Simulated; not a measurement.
# Ti4BrO6K, LDA: a self-consistent calculation at fixed positions

Program: an electronic-structure code (development build), plane waves with its own PAW datasets. The cell is disordered. It was generated, and needn't be a real material.

## Input

Lengths are in Å, energies in eV and positions fractional. Keys for the starting density, mixing and convergence are left out.

```yaml
crystal:
  lattice:
    - [6.039321, -0.331863, -0.304741]
    - [-0.770152, 6.317381, 0.011267]
    - [-0.071776, 0.35472, 5.242991]
  atoms:
    - { symbol: Ti, position: [0.98081, 0.352903, 0.40414] }
    - { symbol: Ti, position: [0.671035, 0.358469, 0.952121] }
    - { symbol: Ti, position: [0.485294, 0.447679, 0.437609] }
    - { symbol: Ti, position: [0.799873, 0.897708, 0.549886] }
    - { symbol: Br, position: [0.233948, 0.097734, 0.665516] }
    - { symbol: O, position: [0.875263, 0.734055, 0.980245] }
    - { symbol: O, position: [0.160424, 0.91091, 0.337949] }
    - { symbol: O, position: [0.951759, 0.16489, 0.847308] }
    - { symbol: O, position: [0.947092, 0.59349, 0.709753] }
    - { symbol: O, position: [0.302281, 0.417872, 0.016741] }
    - { symbol: O, position: [0.06989, 0.551604, 0.016262] }
    - { symbol: K, position: [0.475293, 0.843786, 0.031352] }
kpoints:
  mp_grid: { grid: [3, 3, 4], shift: [0.0, 0.5, 0.0] }
magnetization:
  spin_polarized: false
scf:
  occupations: { method: fermi_dirac, width: 0.0322 }
  lower_state_search: "off"
hamiltonian:
  pseudopotentials: { kind: paw }
  xc: lda
basis:
  ecutwfc: 420
```

## Result

- Free energy: -17305.9526 eV per cell, -1442.1627 eV per atom (its zero depends on the PAW datasets)
- Energy extrapolated to zero smearing: -17305.9259 eV per cell
- Valence electrons: 100
- k-points at the start of the run: 19
- Spin: not polarised

Electrons near each atom are the smooth valence density's integral over a sphere (radii in Å: Ti 1.40, Br 1.40, O 0.95, K 1.40). The spheres may overlap, only waves up to 11 Å⁻¹ are summed, and the values aren't ionic charges.

| Atom | Electrons |
|---|---|
| Ti 1 | 10.56 |
| Ti 2 | 10.57 |
| Ti 3 | 10.58 |
| Ti 4 | 10.47 |
| Br 5 | 6.15 |
| O 6 | 5.37 |
| O 7 | 5.34 |
| O 8 | 5.44 |
| O 9 | 5.43 |
| O 10 | 5.41 |
| O 11 | 5.38 |
| K 12 | 7.93 |

Long-wave Fourier components of the smooth valence density, as its integral over the cell times exp(-iG·r), in electrons:

| h k l | d, Å | Re | Im |
|---|---|---|---|
| 0 1 0 | 6.255 | -13.3 | -4.55 |
| 1 0 0 | 5.953 | 12.3 | 7.44 |
| 0 0 1 | 5.234 | 2.36 | 4.12 |
| 1 -1 0 | 4.736 | 5.45 | -1.78 |
| 0 1 1 | 4.137 | -6.52 | 6.95 |
| 1 0 -1 | 4.045 | 3.57 | -6.25 |
| 1 1 0 | 3.985 | 0.14 | 0.56 |
| 0 1 -1 | 3.901 | -8.20 | -1.31 |
| 1 0 1 | 3.826 | -13.8 | 5.56 |
| 1 -1 -1 | 3.680 | -16.9 | -5.62 |
| 1 -1 1 | 3.365 | -10.2 | -0.11 |
| 1 1 1 | 3.171 | -4.66 | -4.60 |
| 1 1 -1 | 3.170 | 1.00 | 5.19 |
| 0 2 0 | 3.127 | 6.14 | 24.5 |

This state isn't known to be the ground state.
